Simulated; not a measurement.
# NaN3Fe2, B3LYP: a self-consistent calculation at fixed positions

Program: an electronic-structure code (development build), plane waves with its own PAW datasets. The cell is a known structure type with other elements put in, at an estimated volume. It was generated, and needn't be a real material.

## Input

Lengths are in Å, energies in eV and positions fractional. Keys for the starting density, mixing and convergence are left out.

```yaml
crystal:
  lattice:
    - [3.07822149, 0.0, 0.0]
    - [-1.53911074, 2.6658181, 0.0]
    - [0.0, 0.0, 7.85769664]
  atoms:
    - { symbol: Na, position: [0.0, 0.0, 0.5] }
    - { symbol: "N", position: [0.33333, 0.66667, 0.665] }
    - { symbol: "N", position: [0.66667, 0.33333, 0.335] }
    - { symbol: "N", position: [0.0, 0.0, 0.0] }
    - { symbol: Fe, position: [0.33333, 0.66667, 0.1647], spin: 4.0 }
    - { symbol: Fe, position: [0.66667, 0.33333, 0.8353], spin: -4.0 }
kpoints:
  mp_grid: { grid: [7, 7, 3], shift: [0, 0, 0] }
magnetization:
  spin_polarized: true
scf:
  occupations: { method: fermi_dirac }
hamiltonian:
  pseudopotentials: { kind: paw }
  xc: b3lyp
basis:
  ecutwfc: 420
```

## Result

- Free energy: -11614.6101 eV per cell, -1935.7683 eV per atom (its zero depends on the PAW datasets)
- Energy extrapolated to zero smearing: -11614.6031 eV per cell
- Valence electrons: 56
- k-points at the start of the run: 20
- Spin: collinear
- Total spin moment of the cell: about 0.0 μB

Electrons near each atom are the smooth valence density's integral over a sphere (radii in Å: Na 1.40, N 1.02, Fe 1.40). The spheres may overlap, only waves up to 11 Å⁻¹ are summed, and the values aren't ionic charges. The spin moments are the program's own, from other spheres that don't overlap.

| Atom | Electrons | Spin moment, μB |
|---|---|---|
| Na 1 | 9.02 | 0.00 |
| N 2 | 4.64 | 0.38 |
| N 3 | 4.64 | -0.38 |
| N 4 | 4.85 | 0.00 |
| Fe 5 | 15.30 | 3.74 |
| Fe 6 | 15.30 | -3.74 |

Long-wave Fourier components of the smooth valence density, as its integral over the cell times exp(-iG·r), in electrons:

| h k l | d, Å | Re | Im |
|---|---|---|---|
| 0 0 1 | 7.858 | 6.68 | 0.00 |
| 0 0 2 | 3.929 | -4.53 | 0.00 |
| 0 1 0 | 2.666 | -4.08 | 0.00 |
| 1 0 0 | 2.666 | -4.08 | 0.00 |
| 1 -1 0 | 2.666 | -4.08 | 0.00 |
| 0 0 3 | 2.619 | -18.1 | 0.00 |
| 0 1 1 | 2.525 | 3.78 | 0.00 |
| 0 1 -1 | 2.525 | -17.6 | 0.00 |
| 1 0 1 | 2.525 | -17.6 | 0.00 |
| 1 0 -1 | 2.525 | 3.78 | 0.00 |
| 1 -1 1 | 2.525 | 3.78 | 0.00 |
| 1 -1 -1 | 2.525 | -17.6 | 0.00 |
| 1 -1 2 | 2.206 | 31.1 | 0.00 |
| 1 -1 -2 | 2.206 | -3.80 | 0.00 |

This state isn't known to be the ground state. A hybrid can settle in a wrong state on a partly filled d or f shell, so these values are doubtful.
